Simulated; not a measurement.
# WO2H, RPBE with spin-orbit coupling: a self-consistent calculation at fixed positions

Program: an electronic-structure code (development build), plane waves with its own PAW datasets. The cell is a known structure type with other elements put in, then strained and with its atoms displaced. It was generated, and needn't be a real material.

## Input

Lengths are in Å, energies in eV and positions fractional. Keys for the starting density, mixing and convergence are left out.

```yaml
crystal:
  lattice:
    - [3.10231, -0.001939, 0.00599]
    - [-1.552834, 2.69913, -0.003493]
    - [-1.542753, 0.899493, 4.612038]
  atoms:
    - { symbol: W, position: [0.987948, 0.998665, 0.000149], spin: 1, spin_axis: [-0.31194, 0.18187, 0.93253] }
    - { symbol: O, position: [0.613749, 0.389317, 0.825125] }
    - { symbol: O, position: [0.429199, 0.572967, 0.278254] }
    - { symbol: H, position: [0.507225, 0.510358, 0.472289] }
kpoints:
  mp_grid: { grid: [7, 7, 4], shift: [0.0, 0.5, 0.0] }
magnetization:
  noncollinear: true
  spin_orbit: true
scf:
  occupations: { method: fermi_dirac, width: 0.0295 }
hamiltonian:
  pseudopotentials: { kind: paw_fr }
  xc: rpbe
basis:
  ecutwfc: 420
```

## Result

- Free energy: -11574.2555 eV per cell, -2893.5639 eV per atom (its zero depends on the PAW datasets)
- Energy extrapolated to zero smearing: -11574.2520 eV per cell
- Valence electrons: 27
- k-points at the start of the run: 196
- Spin: spinor wavefunctions
- Total spin moment of the cell: about (0.1, 0.4, -0.1) μB

Electrons near each atom are the smooth valence density's integral over a sphere (radii in Å: W 1.40, O 0.95, H 0.66). The spheres may overlap, only waves up to 11 Å⁻¹ are summed, and the values aren't ionic charges. The spin moments are the program's own, under a smooth weight round each atom that overlaps its neighbours', so an atom can show some of a neighbour's spin and they needn't add up to the total.

| Atom | Electrons | Spin moment (x, y, z), μB |
|---|---|---|
| W 1 | 12.98 | 0.07, 0.26, -0.05 |
| O 2 | 5.92 | 0.03, 0.09, -0.01 |
| O 3 | 5.99 | 0.01, 0.05, -0.01 |
| H 4 | 1.28 | 0.01, 0.03, 0.00 |

Long-wave Fourier components of the smooth valence density, as its integral over the cell times exp(-iG·r), in electrons:

| h k l | d, Å | Re | Im |
|---|---|---|---|
| 0 0 1 | 4.615 | 11.1 | -0.63 |
| 0 1 0 | 2.648 | -0.93 | -0.72 |
| 1 0 0 | 2.640 | -0.94 | 1.41 |
| 1 -1 -1 | 2.640 | -1.04 | 0.02 |
| 0 1 1 | 2.514 | 9.54 | -0.55 |
| 1 -1 0 | 2.511 | 9.38 | -0.35 |
| 1 0 -1 | 2.503 | 9.49 | 0.95 |
| 0 0 2 | 2.308 | -0.04 | 4.40 |
| 0 1 -1 | 2.128 | 0.94 | -1.93 |
| 1 0 1 | 2.126 | 0.94 | 2.35 |
| 1 -1 -2 | 2.121 | 0.90 | -1.45 |
| 1 -1 1 | 1.933 | 8.02 | -2.93 |
| 0 1 2 | 1.932 | 8.14 | -2.93 |
| 1 0 -2 | 1.926 | 8.14 | 3.17 |

This state isn't known to be the ground state.
